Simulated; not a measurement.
# Zr2KSe6, r2SCANh: a self-consistent calculation at fixed positions

Program: an electronic-structure code (development build), plane waves with its own PAW datasets. The cell is a known structure type with other elements put in, at an estimated volume. It was generated, and needn't be a real material.

## Input

Lengths are in Å, energies in eV and positions fractional. Keys for the starting density, mixing and convergence are left out.

```yaml
crystal:
  lattice:
    - [0.0, 5.474547, 0.0]
    - [3.997804, 0.0, 0.0]
    - [1.998902, 2.737273, -10.679099]
  atoms:
    - { symbol: Zr, position: [0.32122, 0.82122, 0.35756] }
    - { symbol: Zr, position: [0.67878, 0.17878, 0.64244] }
    - { symbol: K, position: [0.0, 0.0, 0.0] }
    - { symbol: Se, position: [0.22643, 0.22643, 0.54714] }
    - { symbol: Se, position: [0.77357, 0.77357, 0.45286] }
    - { symbol: Se, position: [0.63881, 0.39568, 0.20864] }
    - { symbol: Se, position: [0.15255, 0.39568, 0.20864] }
    - { symbol: Se, position: [0.36119, 0.60432, 0.79136] }
    - { symbol: Se, position: [0.84745, 0.60432, 0.79136] }
kpoints:
  mp_grid: { grid: [2, 3, 1], shift: [0, 0, 0] }
magnetization:
  spin_polarized: false
scf:
  occupations: { method: fermi_dirac }
hamiltonian:
  pseudopotentials: { kind: paw }
  xc: r2scanh
basis:
  ecutwfc: 500
```

## Result

The hybrid ran on the mesh above. Its free energy and density were then corrected to a 4×5×2 mesh, by adding the change that an r2SCAN run showed between the two meshes.

- Free energy: -42810.4069 eV per cell, -4756.7119 eV per atom (its zero depends on the PAW datasets)
- Valence electrons: 129
- k-points at the start of the run: 4
- Spin: not polarised

Electrons near each atom are the smooth valence density's integral over a sphere (radii in Å: Zr 1.40, K 1.40, Se 1.40). The spheres may overlap, only waves up to 11 Å⁻¹ are summed, and the values aren't ionic charges.

| Atom | Electrons |
|---|---|
| Zr 1 | 9.66 |
| Zr 2 | 9.66 |
| K 3 | 7.85 |
| Se 4 | 15.07 |
| Se 5 | 15.07 |
| Se 6 | 14.98 |
| Se 7 | 14.98 |
| Se 8 | 14.98 |
| Se 9 | 14.98 |

Long-wave Fourier components of the smooth valence density, as its integral over the cell times exp(-iG·r), in electrons:

| h k l | d, Å | Re | Im |
|---|---|---|---|
| 0 0 1 | 10.679 | -19.2 | 0.00 |
| 0 0 2 | 5.340 | -22.0 | 0.00 |
| 1 0 0 | 5.303 | 1.47 | 0.00 |
| 1 0 1 | 5.303 | 1.48 | 0.00 |
| 1 0 2 | 4.340 | 11.7 | 0.00 |
| 1 0 -1 | 4.340 | 11.7 | 0.00 |
| 0 1 0 | 3.930 | -23.6 | 0.00 |
| 0 1 1 | 3.930 | -23.6 | 0.00 |
| 0 0 3 | 3.560 | -30.8 | 0.00 |
| 0 1 2 | 3.486 | 0.55 | 0.00 |
| 0 1 -1 | 3.486 | 0.55 | 0.00 |
| 1 0 3 | 3.368 | 13.1 | 0.00 |
| 1 0 -2 | 3.368 | 13.1 | 0.00 |
| 1 1 1 | 3.229 | 17.8 | 0.00 |

This state isn't known to be the ground state.
